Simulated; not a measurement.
# Ge2OFe2, PBE +U with spin-orbit coupling: a self-consistent calculation at fixed positions

Program: an electronic-structure code (development build), plane waves with its own PAW datasets. The cell is a known structure type with other elements put in, at an estimated volume. It was generated, and needn't be a real material.

## Input

Lengths are in Å, energies in eV and positions fractional. Keys for the starting density, mixing and convergence are left out.

```yaml
crystal:
  lattice:
    - [0.0, 3.63314022, 0.0]
    - [3.63314022, 0.0, 0.0]
    - [1.81657011, 1.81657011, -4.81559061]
  atoms:
    - { symbol: Ge, position: [0.375, 0.375, 0.25] }
    - { symbol: Ge, position: [0.625, 0.625, 0.75] }
    - { symbol: O, position: [0.0, 0.0, 0.0] }
    - { symbol: Fe, position: [0.75, 0.25, 0.5], spin: 4, spin_axis: [-0.70615, 0.54686, -0.44977] }
    - { symbol: Fe, position: [0.25, 0.75, 0.5], spin: 4, spin_axis: [-0.70615, 0.54686, -0.44977] }
kpoints:
  mp_grid: { grid: [5, 5, 4], shift: [0.0, 0.0, 0.5] }
magnetization:
  noncollinear: true
  spin_orbit: true
scf:
  occupations: { method: fermi_dirac }
hamiltonian:
  pseudopotentials: { kind: paw_fr }
  xc: pbe
  hubbard:
    projectors: all-electron-ortho-atomic
    sites: [{ species: Fe, l: d, u_eff: 3.46 }]
basis:
  ecutwfc: 420
```

## Result

- Free energy: -18107.0614 eV per cell, -3621.4123 eV per atom (its zero depends on the PAW datasets)
- Energy extrapolated to zero smearing: -18107.0337 eV per cell
- Valence electrons: 66
- k-points at the start of the run: 50
- Spin: spinor wavefunctions
- Total spin moment of the cell: about (-3.2, 2.3, -0.1) μB

Electrons near each atom are the smooth valence density's integral over a sphere (radii in Å: Ge 1.40, O 0.95, Fe 1.40). The spheres may overlap, only waves up to 11 Å⁻¹ are summed, and the values aren't ionic charges. The spin moments are the program's own, under a smooth weight round each atom that overlaps its neighbours', so an atom can show some of a neighbour's spin and they needn't add up to the total.

| Atom | Electrons | Spin moment (x, y, z), μB |
|---|---|---|
| Ge 1 | 13.68 | -0.04, 0.03, 0.00 |
| Ge 2 | 13.68 | -0.04, 0.03, 0.00 |
| O 3 | 5.33 | -0.20, 0.14, -0.01 |
| Fe 4 | 16.59 | -1.45, 1.05, -0.04 |
| Fe 5 | 16.59 | -1.45, 1.05, -0.04 |

Eigenvalues of the Hubbard occupation matrices (spin and orbital together):

- Fe 4 3d: 0.08 0.21 0.67 0.78 0.78 0.84 0.90 0.90 0.92 0.95
- Fe 5 3d: 0.08 0.21 0.67 0.78 0.78 0.84 0.90 0.90 0.92 0.95

Long-wave Fourier components of the smooth valence density, as its integral over the cell times exp(-iG·r), in electrons:

| h k l | d, Å | Re | Im |
|---|---|---|---|
| 0 0 1 | 4.816 | -22.4 | 0.00 |
| 0 1 0 | 3.399 | -9.79 | 0.00 |
| 0 1 1 | 3.399 | -9.80 | 0.00 |
| 1 0 0 | 3.399 | -9.79 | 0.00 |
| 1 0 1 | 3.399 | -9.80 | 0.00 |
| 1 1 1 | 2.569 | 0.77 | 0.00 |
| 1 -1 0 | 2.569 | 0.78 | 0.00 |
| 0 0 2 | 2.408 | 7.02 | 0.00 |
| 0 1 2 | 2.406 | 15.6 | 0.00 |
| 0 1 -1 | 2.406 | 15.6 | 0.00 |
| 1 0 2 | 2.406 | 15.6 | 0.00 |
| 1 0 -1 | 2.406 | 15.6 | 0.00 |
| 1 1 0 | 2.267 | 22.3 | 0.00 |
| 1 1 2 | 2.267 | 22.3 | 0.00 |

This state isn't known to be the ground state.
